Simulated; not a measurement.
# BeK4As2, r2SCAN: a self-consistent calculation at fixed positions

Program: an electronic-structure code (development build), plane waves with its own PAW datasets. The cell is strained, with displaced atoms. It was generated, and needn't be a real material.

## Input

Lengths are in Å, energies in eV and positions fractional. Keys for the starting density, mixing and convergence are left out.

```yaml
crystal:
  lattice:
    - [2.737386, 5.051498, 0.018754]
    - [-3.049678, 5.2318, 0.117981]
    - [-0.046123, -3.308249, 8.657667]
  atoms:
    - { symbol: Be, position: [0.027503, 0.990206, 0.017723] }
    - { symbol: K, position: [0.387268, 0.389463, 0.143004] }
    - { symbol: K, position: [0.628877, 0.61253, 0.860832] }
    - { symbol: As, position: [0.078806, 0.101638, 0.242008] }
    - { symbol: As, position: [0.899071, 0.909611, 0.74505] }
    - { symbol: K, position: [0.201397, 0.205202, 0.618285] }
    - { symbol: K, position: [0.776528, 0.801322, 0.368756] }
kpoints:
  mp_grid: { grid: [4, 4, 2], shift: [0.0, 0.0, 0.0] }
magnetization:
  spin_polarized: false
scf:
  occupations: { method: fermi_dirac }
  lower_state_search: "off"
hamiltonian:
  pseudopotentials: { kind: paw }
  xc: r2scan
basis:
  ecutwfc: 500
```

## Result

- Free energy: -15995.8215 eV per cell, -2285.1174 eV per atom (its zero depends on the PAW datasets)
- Energy extrapolated to zero smearing: -15995.8202 eV per cell
- Valence electrons: 68
- k-points at the start of the run: 20
- Spin: not polarised

Electrons near each atom are the smooth valence density's integral over a sphere (radii in Å: Be 1.31, K 1.40, As 1.40). The spheres may overlap, only waves up to 11 Å⁻¹ are summed, and the values aren't ionic charges.

| Atom | Electrons |
|---|---|
| Be 1 | 1.90 |
| K 2 | 7.82 |
| K 3 | 7.82 |
| As 4 | 14.17 |
| As 5 | 13.96 |
| K 6 | 7.83 |
| K 7 | 7.82 |

Long-wave Fourier components of the smooth valence density, as its integral over the cell times exp(-iG·r), in electrons:

| h k l | d, Å | Re | Im |
|---|---|---|---|
| 0 0 1 | 8.697 | 0.76 | -0.68 |
| 0 1 0 | 5.113 | 16.5 | -0.72 |
| 1 1 -1 | 5.012 | 19.2 | 0.32 |
| 1 1 0 | 4.819 | 1.11 | -0.47 |
| 1 0 0 | 4.810 | 16.3 | 2.00 |
| 0 1 -1 | 4.738 | 4.14 | -0.16 |
| 1 0 -1 | 4.619 | 4.51 | 0.02 |
| 0 0 2 | 4.349 | -26.5 | -2.23 |
| 0 1 1 | 4.138 | -19.2 | 0.16 |
| 1 1 -2 | 3.985 | -14.0 | 0.77 |
| 1 0 1 | 3.892 | -17.3 | -0.16 |
| 1 1 1 | 3.707 | 1.18 | -1.43 |
| 1 0 -2 | 3.604 | 2.80 | -0.06 |
| 0 1 -2 | 3.597 | 2.69 | 1.39 |

This state isn't known to be the ground state.
